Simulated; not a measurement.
# HoB2Cd2, PBE: a self-consistent calculation at fixed positions

Program: an electronic-structure code (development build), plane waves with its own PAW datasets. The cell is a known structure type with other elements put in, at an estimated volume. It was generated, and needn't be a real material.

## Input

Lengths are in Å, energies in eV and positions fractional. Keys for the starting density, mixing and convergence are left out.

```yaml
crystal:
  lattice:
    - [0.0, 4.003101, 0.0]
    - [4.003101, 0.0, 0.0]
    - [2.00155, 2.00155, -5.337468]
  atoms:
    - { symbol: Ho, position: [0.0, 0.0, 0.0] }
    - { symbol: B, position: [0.372, 0.372, 0.256] }
    - { symbol: B, position: [0.628, 0.628, 0.744] }
    - { symbol: Cd, position: [0.75, 0.25, 0.5] }
    - { symbol: Cd, position: [0.25, 0.75, 0.5] }
kpoints:
  mp_grid: { grid: [5, 5, 4], shift: [0.5, 0.5, 0.0] }
magnetization:
  spin_polarized: false
scf:
  occupations: { method: methfessel_paxton, width: 0.0126 }
  lower_state_search: "off"
hamiltonian:
  pseudopotentials: { kind: paw }
  xc: pbe
basis:
  ecutwfc: 420
```

## Result

- Free energy: -28134.6662 eV per cell, -5626.9332 eV per atom (its zero depends on the PAW datasets)
- Energy extrapolated to zero smearing: -28134.6658 eV per cell
- Valence electrons: 67
- k-points at the start of the run: 33
- Spin: not polarised

Electrons near each atom are the smooth valence density's integral over a sphere (radii in Å: Ho 1.40, B 1.15, Cd 1.40). The spheres may overlap, only waves up to 11 Å⁻¹ are summed, and the values aren't ionic charges.

| Atom | Electrons |
|---|---|
| Ho 1 | 18.85 |
| B 2 | 2.46 |
| B 3 | 2.46 |
| Cd 4 | 19.10 |
| Cd 5 | 19.10 |

Long-wave Fourier components of the smooth valence density, as its integral over the cell times exp(-iG·r), in electrons:

| h k l | d, Å | Re | Im |
|---|---|---|---|
| 0 0 1 | 5.338 | -17.1 | 0.00 |
| 0 1 0 | 3.748 | 12.9 | 0.00 |
| 0 1 1 | 3.748 | 12.9 | 0.00 |
| 1 0 0 | 3.748 | 12.9 | 0.00 |
| 1 0 1 | 3.748 | 12.9 | 0.00 |
| 1 1 1 | 2.831 | -10.4 | 0.00 |
| 1 -1 0 | 2.831 | -10.4 | 0.00 |
| 0 0 2 | 2.669 | 34.9 | 0.00 |
| 0 1 2 | 2.659 | 14.0 | 0.00 |
| 0 1 -1 | 2.659 | 14.0 | 0.00 |
| 1 0 2 | 2.659 | 14.0 | 0.00 |
| 1 0 -1 | 2.659 | 14.0 | 0.00 |
| 1 1 0 | 2.501 | 35.1 | 0.00 |
| 1 1 2 | 2.501 | 35.1 | 0.00 |

This state isn't known to be the ground state.
